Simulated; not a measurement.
# Cu16Ba4S12Hg, PBEsol: a self-consistent calculation at fixed positions

Program: an electronic-structure code (development build), plane waves with its own PAW datasets. The cell is a crystal's, with a point defect. It was generated, and needn't be a real material.

## Input

Lengths are in Å, energies in eV and positions fractional. Keys for the starting density, mixing and convergence are left out.

```yaml
crystal:
  lattice:
    - [8.247162, 0.004642, 0.058154]
    - [2.057826, -6.995717, 0.022211]
    - [4.04926, 0.013803, -10.420288]
  atoms:
    - { symbol: Cu, position: [0.307673, 0.791903, 0.475479] }
    - { symbol: Cu, position: [0.809087, 0.787949, 0.473112] }
    - { symbol: Cu, position: [0.465967, 0.220419, 0.960017] }
    - { symbol: Cu, position: [0.962969, 0.205942, 0.966788] }
    - { symbol: Cu, position: [0.1764, 0.220972, 0.52933] }
    - { symbol: Cu, position: [0.680325, 0.21999, 0.537812] }
    - { symbol: Cu, position: [0.034271, 0.781707, 0.034291] }
    - { symbol: Cu, position: [0.544633, 0.768528, 0.026545] }
    - { symbol: Ba, position: [0.251094, 0.525252, 0.748789] }
    - { symbol: Ba, position: [0.754913, 0.505312, 0.750528] }
    - { symbol: Ba, position: [0.250112, 0.489447, 0.249277] }
    - { symbol: Ba, position: [0.758728, 0.477367, 0.249301] }
    - { symbol: S, position: [0.410135, 0.860823, 0.252425] }
    - { symbol: S, position: [0.91135, 0.879761, 0.262496] }
    - { symbol: S, position: [0.100773, 0.121576, 0.749737] }
    - { symbol: S, position: [0.594547, 0.124937, 0.74965] }
    - { symbol: S, position: [0.051445, 0.710726, 0.550259] }
    - { symbol: S, position: [0.548664, 0.695539, 0.552192] }
    - { symbol: S, position: [0.148084, 0.285236, 0.055435] }
    - { symbol: S, position: [0.64373, 0.302219, 0.057865] }
    - { symbol: S, position: [0.448976, 0.284442, 0.451511] }
    - { symbol: S, position: [0.964506, 0.303677, 0.441869] }
    - { symbol: S, position: [0.341593, 0.713439, 0.95362] }
    - { symbol: S, position: [0.863153, 0.695803, 0.949447] }
    - { symbol: Cu, position: [0.428855, 0.009232, 0.633216] }
    - { symbol: Cu, position: [0.933294, 0.006688, 0.616622] }
    - { symbol: Cu, position: [0.203972, 0.999753, 0.126839] }
    - { symbol: Cu, position: [0.682326, 0.008003, 0.13036] }
    - { symbol: Cu, position: [0.068872, 0.003971, 0.373554] }
    - { symbol: Cu, position: [0.570218, 0.990022, 0.367975] }
    - { symbol: Cu, position: [0.327878, 0.99043, 0.879619] }
    - { symbol: Cu, position: [0.815285, 0.00439, 0.872033] }
    - { symbol: Hg, position: [0.350192, 0.113654, 0.318109] }
kpoints:
  mp_grid: { grid: [3, 3, 2], shift: [0.5, 0.5, 0.0] }
magnetization:
  spin_polarized: false
scf:
  occupations: { method: fermi_dirac, width: 0.1318 }
  lower_state_search: "off"
hamiltonian:
  pseudopotentials: { kind: paw }
  xc: pbesol
basis:
  ecutwfc: 420
```

## Result

- Free energy: -153168.6577 eV per cell, -4641.4745 eV per atom (its zero depends on the PAW datasets)
- Energy extrapolated to zero smearing: -153168.4826 eV per cell
- Valence electrons: 436
- k-points at the start of the run: 10
- Spin: not polarised

Electrons near each atom are the smooth valence density's integral over a sphere (radii in Å: Cu 1.40, Ba 1.40, S 1.32, Hg 1.40). The spheres may overlap, only waves up to 11 Å⁻¹ are summed, and the values aren't ionic charges.

| Atom | Electrons |
|---|---|
| Cu 1 | 18.74 |
| Cu 2 | 18.66 |
| Cu 3 | 18.65 |
| Cu 4 | 18.62 |
| Cu 5 | 18.99 |
| Cu 6 | 18.60 |
| Cu 7 | 18.65 |
| Cu 8 | 18.57 |
| Ba 9 | 7.35 |
| Ba 10 | 7.35 |
| Ba 11 | 7.48 |
| Ba 12 | 7.36 |
| S 13 | 6.30 |
| S 14 | 5.34 |
| S 15 | 5.33 |
| S 16 | 5.39 |
| S 17 | 5.48 |
| S 18 | 5.38 |
| S 19 | 5.46 |
| S 20 | 5.41 |
| S 21 | 5.51 |
| S 22 | 5.47 |
| S 23 | 5.55 |
| S 24 | 5.41 |
| Cu 25 | 18.53 |
| Cu 26 | 18.65 |
| Cu 27 | 18.70 |
| Cu 28 | 18.62 |
| Cu 29 | 18.81 |
| Cu 30 | 19.49 |
| Cu 31 | 18.73 |
| Cu 32 | 18.51 |
| Hg 33 | 19.94 |

Long-wave Fourier components of the smooth valence density, as its integral over the cell times exp(-iG·r), in electrons:

| h k l | d, Å | Re | Im |
|---|---|---|---|
| 0 0 1 | 10.449 | -8.51 | -16.3 |
| 1 0 0 | 7.432 | -12.2 | -15.1 |
| 1 0 1 | 7.369 | -14.4 | 14.2 |
| 0 1 0 | 6.997 | 158 | -13.2 |
| 1 1 0 | 5.941 | -15.6 | -6.07 |
| 1 1 1 | 5.903 | 2.28 | 18.9 |
| 0 1 -1 | 5.820 | -23.3 | 18.2 |
| 0 1 1 | 5.808 | 9.06 | -6.07 |
| 1 0 -1 | 5.262 | 12.6 | -0.94 |
| 0 0 2 | 5.224 | 96.9 | 12.2 |
| 1 0 2 | 5.195 | 20.4 | 0.80 |
| 1 1 -1 | 4.649 | 11.5 | -14.8 |
| 1 1 2 | 4.593 | 17.7 | -14.4 |
| 1 -1 0 | 4.530 | -1.15 | -16.2 |

This state isn't known to be the ground state.
